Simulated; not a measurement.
# O2Rb2Cu2, PBE +U: a self-consistent calculation at fixed positions

Program: an electronic-structure code (development build), plane waves with its own PAW datasets. The cell is a known structure type with other elements put in, at an estimated volume. It was generated, and needn't be a real material.

## Input

Lengths are in Å, energies in eV and positions fractional. Keys for the starting density, mixing and convergence are left out.

```yaml
crystal:
  lattice:
    - [-4.94791646, 0.0, 0.0]
    - [0.0, 0.0, 5.73884421]
    - [0.0, 4.9800211, 2.8694221]
  atoms:
    - { symbol: O, position: [0.75, 0.1337, 0.7342] }
    - { symbol: O, position: [0.25, 0.8679, 0.2658] }
    - { symbol: Rb, position: [0.75, 0.6725, 0.655] }
    - { symbol: Rb, position: [0.25, 0.3275, 0.345] }
    - { symbol: Cu, position: [0.0, 0.0062, 0.0] }
    - { symbol: Cu, position: [0.5, 0.0062, 0.0] }
kpoints:
  mp_grid: { grid: [4, 4, 4], shift: [0.5, 0.0, 0.0] }
magnetization:
  spin_polarized: true
scf:
  occupations: { method: fermi_dirac, width: 0.0222 }
hamiltonian:
  pseudopotentials: { kind: paw }
  xc: pbe
  hubbard:
    projectors: all-electron-ortho-atomic
    sites: [{ species: Cu, l: d, u_eff: 5.32 }]
    double_counting: amf
basis:
  ecutwfc: 420
```

## Result

- Free energy: -20920.8815 eV per cell, -3486.8136 eV per atom (its zero depends on the PAW datasets)
- Energy extrapolated to zero smearing: -20920.8815 eV per cell
- Valence electrons: 68
- k-points at the start of the run: 14
- Spin: collinear, with every site's spin moment under 0.01 μB

Electrons near each atom are the smooth valence density's integral over a sphere (radii in Å: O 0.95, Rb 1.40, Cu 1.40). The spheres may overlap, only waves up to 11 Å⁻¹ are summed, and the values aren't ionic charges.

| Atom | Electrons |
|---|---|
| O 1 | 5.66 |
| O 2 | 5.66 |
| Rb 3 | 7.46 |
| Rb 4 | 7.46 |
| Cu 5 | 19.26 |
| Cu 6 | 19.26 |

Long-wave Fourier components of the smooth valence density, as the integral over the cell of the density times exp(-iG·r), in electrons:

| h k l | d, Å | Re | Im |
|---|---|---|---|
| 0 0 1 | 4.980 | 25.6 | 0.00 |
| 0 1 0 | 4.973 | 35.5 | -1.37 |
| 0 1 1 | 4.973 | 35.5 | -1.37 |
| 1 0 1 | 3.510 | -18.1 | 0.00 |
| 1 0 -1 | 3.510 | 18.1 | 0.00 |
| 1 1 0 | 3.507 | -1.51 | -0.03 |
| 1 1 1 | 3.507 | 1.51 | 0.03 |
| 1 -1 0 | 3.507 | 1.51 | -0.03 |
| 1 -1 -1 | 3.507 | -1.51 | 0.03 |
| 0 1 2 | 2.874 | 29.2 | -1.08 |
| 0 1 -1 | 2.874 | 29.2 | -1.08 |
| 0 2 1 | 2.869 | 44.7 | -2.30 |
| 0 0 2 | 2.490 | 16.5 | 0.00 |
| 0 2 0 | 2.486 | 21.8 | -2.03 |

This state isn't known to be the ground state.
